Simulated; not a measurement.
# Ba2Zn2As2F2, r2SCAN: a self-consistent calculation at fixed positions

Program: an electronic-structure code (development build), plane waves with its own PAW datasets. The cell is a known structure type with other elements put in, at an estimated volume. It was generated, and needn't be a real material.

## Input

Lengths are in Å, energies in eV and positions fractional. Keys for the starting density, mixing and convergence are left out.

```yaml
crystal:
  lattice:
    - [4.294581, 0.0, 0.0]
    - [0.0, 4.294581, 0.0]
    - [0.0, 0.0, 9.766227]
  atoms:
    - { symbol: Ba, position: [0.25, 0.25, 0.33343] }
    - { symbol: Ba, position: [0.75, 0.75, 0.66657] }
    - { symbol: Zn, position: [0.25, 0.75, 0.0] }
    - { symbol: Zn, position: [0.75, 0.25, 0.0] }
    - { symbol: As, position: [0.75, 0.75, 0.1444] }
    - { symbol: As, position: [0.25, 0.25, 0.8556] }
    - { symbol: F, position: [0.25, 0.75, 0.5] }
    - { symbol: F, position: [0.75, 0.25, 0.5] }
kpoints:
  mp_grid: { grid: [4, 4, 2], shift: [0.0, 0.0, 0.5] }
magnetization:
  spin_polarized: false
scf:
  occupations: { method: cold, width: 0.2074 }
  lower_state_search: "off"
hamiltonian:
  pseudopotentials: { kind: paw }
  xc: r2scan
basis:
  ecutwfc: 500
```

## Result

- Free energy: -29939.8697 eV per cell, -3742.4837 eV per atom (its zero depends on the PAW datasets)
- Energy extrapolated to zero smearing: -29939.8742 eV per cell
- Valence electrons: 88
- k-points at the start of the run: 6
- Spin: not polarised

Electrons near each atom are the smooth valence density's integral over a sphere (radii in Å: Ba 1.40, Zn 1.40, As 1.40, F 0.96). The spheres may overlap, only waves up to 11 Å⁻¹ are summed, and the values aren't ionic charges.

| Atom | Electrons |
|---|---|
| Ba 1 | 7.32 |
| Ba 2 | 7.32 |
| Zn 3 | 11.24 |
| Zn 4 | 11.24 |
| As 5 | 14.22 |
| As 6 | 14.22 |
| F 7 | 6.72 |
| F 8 | 6.72 |

Long-wave Fourier components of the smooth valence density, as its integral over the cell times exp(-iG·r), in electrons:

| h k l | d, Å | Re | Im |
|---|---|---|---|
| 0 0 1 | 9.766 | 18.2 | 0.00 |
| 0 0 2 | 4.883 | 21.0 | 0.00 |
| 0 1 1 | 3.931 | 9.89 | 0.00 |
| 0 1 -1 | 3.931 | -9.89 | 0.00 |
| 1 0 1 | 3.931 | 9.89 | 0.00 |
| 1 0 -1 | 3.931 | -9.89 | 0.00 |
| 0 0 3 | 3.255 | -5.63 | 0.00 |
| 0 1 2 | 3.225 | 27.3 | 0.00 |
| 0 1 -2 | 3.225 | -27.3 | 0.00 |
| 1 0 2 | 3.225 | 27.3 | 0.00 |
| 1 0 -2 | 3.225 | -27.3 | 0.00 |
| 1 1 0 | 3.037 | 0.72 | 0.00 |
| 1 -1 0 | 3.037 | -0.72 | 0.00 |
| 1 1 1 | 2.900 | -3.30 | 0.00 |

This state isn't known to be the ground state.
